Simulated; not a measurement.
# Er2Pt4, r2SCAN: a self-consistent calculation at fixed positions

Program: an electronic-structure code (development build), plane waves with its own PAW datasets. The cell matches entry 1524291 of the Crystallography Open Database, at 0.996 times its volume per atom.

## Input

Lengths are in Å, energies in eV and positions fractional. Keys for the starting density, mixing and convergence are left out.

```yaml
crystal:
  lattice:
    - [0.0, 3.78211409, 3.78211409]
    - [3.78211409, 0.0, 3.78211409]
    - [3.78211409, 3.78211409, 0.0]
  atoms:
    - { symbol: Er, position: [0.0, 0.0, 0.0] }
    - { symbol: Er, position: [0.25, 0.25, 0.25] }
    - { symbol: Pt, position: [0.625, 0.625, 0.625] }
    - { symbol: Pt, position: [0.125, 0.625, 0.625] }
    - { symbol: Pt, position: [0.625, 0.625, 0.125] }
    - { symbol: Pt, position: [0.625, 0.125, 0.625] }
kpoints:
  mp_grid: { grid: [4, 4, 4], shift: [0.0, 0.0, 0.0] }
magnetization:
  spin_polarized: false
scf:
  occupations: { method: fermi_dirac }
  lower_state_search: standard
hamiltonian:
  pseudopotentials: { kind: paw }
  xc: r2scan
basis:
  ecutwfc: 500
```

## Result

- Free energy: -74347.5447 eV per cell, -12391.2574 eV per atom (its zero depends on the PAW datasets)
- Energy extrapolated to zero smearing: -74347.1327 eV per cell
- Valence electrons: 116
- k-points at the start of the run: 36 (the crystal's symmetry wasn't imposed)
- Spin: not polarised

Electrons near each atom are the smooth valence density's integral over a sphere (radii in Å: Er 1.40, Pt 1.40). The spheres may overlap, only waves up to 11 Å⁻¹ are summed, and the values aren't ionic charges.

| Atom | Electrons |
|---|---|
| Er 1 | 20.03 |
| Er 2 | 20.03 |
| Pt 3 | 17.24 |
| Pt 4 | 17.24 |
| Pt 5 | 17.24 |
| Pt 6 | 17.24 |

Long-wave Fourier components of the smooth valence density, as its integral over the cell times exp(-iG·r), in electrons:

| h k l | d, Å | Re | Im |
|---|---|---|---|
| 0 1 0 | 4.367 | -2.32 | 2.32 |
| 1 0 0 | 4.367 | -2.32 | 2.32 |
| 0 0 1 | 4.367 | -2.32 | 2.32 |
| 1 1 1 | 4.367 | -2.32 | -2.32 |
| 1 -1 0 | 2.674 | 26.7 | 0.00 |
| 1 2 1 | 2.674 | 26.7 | 0.00 |
| 2 1 1 | 2.674 | 26.7 | 0.00 |
| 0 1 -1 | 2.674 | 26.7 | 0.00 |
| 1 0 -1 | 2.674 | 26.7 | 0.00 |
| 1 1 2 | 2.674 | 26.7 | 0.00 |
| 0 2 1 | 2.281 | 22.9 | 22.9 |
| 2 0 1 | 2.281 | 22.9 | 22.9 |
| 1 1 -1 | 2.281 | 22.9 | -22.9 |
| 1 2 0 | 2.281 | 22.9 | 22.9 |

This state isn't known to be the ground state.
